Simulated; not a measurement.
# Yb2Fe2S6, PBE: a self-consistent calculation at fixed positions

Program: an electronic-structure code (development build), plane waves with its own PAW datasets. The cell is a known structure type with other elements put in, at an estimated volume. It was generated, and needn't be a real material.

## Input

Lengths are in Å, energies in eV and positions fractional. Keys for the starting density, mixing and convergence are left out.

```yaml
crystal:
  lattice:
    - [3.85653221, 0.0, 0.0]
    - [1.92826661, -5.89240082, 0.0]
    - [0.0, 0.0, -8.82957127]
  atoms:
    - { symbol: Yb, position: [0.7554, 0.4892, 0.75], spin: 0.0 }
    - { symbol: Yb, position: [0.2446, 0.5108, 0.25], spin: 0.0 }
    - { symbol: Fe, position: [0.0, 0.0, 0.0], spin: 4.54 }
    - { symbol: Fe, position: [0.0, 0.0, 0.5], spin: -4.54 }
    - { symbol: S, position: [0.35825, 0.2835, 0.94272] }
    - { symbol: S, position: [0.64175, 0.7165, 0.44272] }
    - { symbol: S, position: [0.64175, 0.7165, 0.05728] }
    - { symbol: S, position: [0.35825, 0.2835, 0.55728] }
    - { symbol: S, position: [0.08297, 0.83406, 0.75] }
    - { symbol: S, position: [0.91703, 0.16594, 0.25] }
kpoints:
  mp_grid: { grid: [5, 3, 2], shift: [0.0, 0.0, 0.0] }
magnetization:
  spin_polarized: true
scf:
  occupations: { method: fermi_dirac }
hamiltonian:
  pseudopotentials: { kind: paw }
  xc: pbe
basis:
  ecutwfc: 420
```

## Result

- Free energy: -41972.2406 eV per cell, -4197.2241 eV per atom (its zero depends on the PAW datasets)
- Valence electrons: 116
- Spin: collinear
- Total spin moment of the cell: about -0.6 μB

Electrons near each atom are the smooth valence density's integral over a sphere (radii in Å: Yb 1.40, Fe 1.40, S 1.32). The spheres may overlap, only waves up to 11 Å⁻¹ are summed, and the values aren't ionic charges. The spin moments are the program's own, from other spheres that don't overlap.

| Atom | Electrons | Spin moment, μB |
|---|---|---|
| Yb 1 | 21.95 | -0.25 |
| Yb 2 | 21.95 | -0.25 |
| Fe 3 | 15.15 | 3.21 |
| Fe 4 | 15.15 | -3.21 |
| S 5 | 5.25 | 0.06 |
| S 6 | 5.25 | -0.08 |
| S 7 | 5.25 | 0.06 |
| S 8 | 5.25 | -0.08 |
| S 9 | 5.32 | -0.01 |
| S 10 | 5.32 | -0.01 |

Long-wave Fourier components of the smooth valence density, as its integral over the cell times exp(-iG·r), in electrons:

| h k l | d, Å | Re | Im |
|---|---|---|---|
| 0 1 0 | 5.892 | -12.8 | 0.00 |
| 0 1 1 | 4.901 | 1.14 | 0.00 |
| 0 1 -1 | 4.901 | -1.14 | 0.00 |
| 0 0 2 | 4.415 | -8.36 | 0.00 |
| 1 0 0 | 3.665 | 23.2 | 0.00 |
| 1 1 0 | 3.665 | 23.2 | 0.00 |
| 0 1 2 | 3.533 | 54.5 | 0.00 |
| 0 1 -2 | 3.533 | 54.5 | 0.00 |
| 1 0 1 | 3.385 | -28.3 | 0.00 |
| 1 0 -1 | 3.385 | 28.3 | 0.00 |
| 1 1 1 | 3.385 | 28.3 | 0.00 |
| 1 1 -1 | 3.385 | -28.3 | 0.00 |
| 0 2 0 | 2.946 | 42.7 | 0.00 |
| 1 0 2 | 2.820 | 12.3 | 0.00 |

This state isn't known to be the ground state.
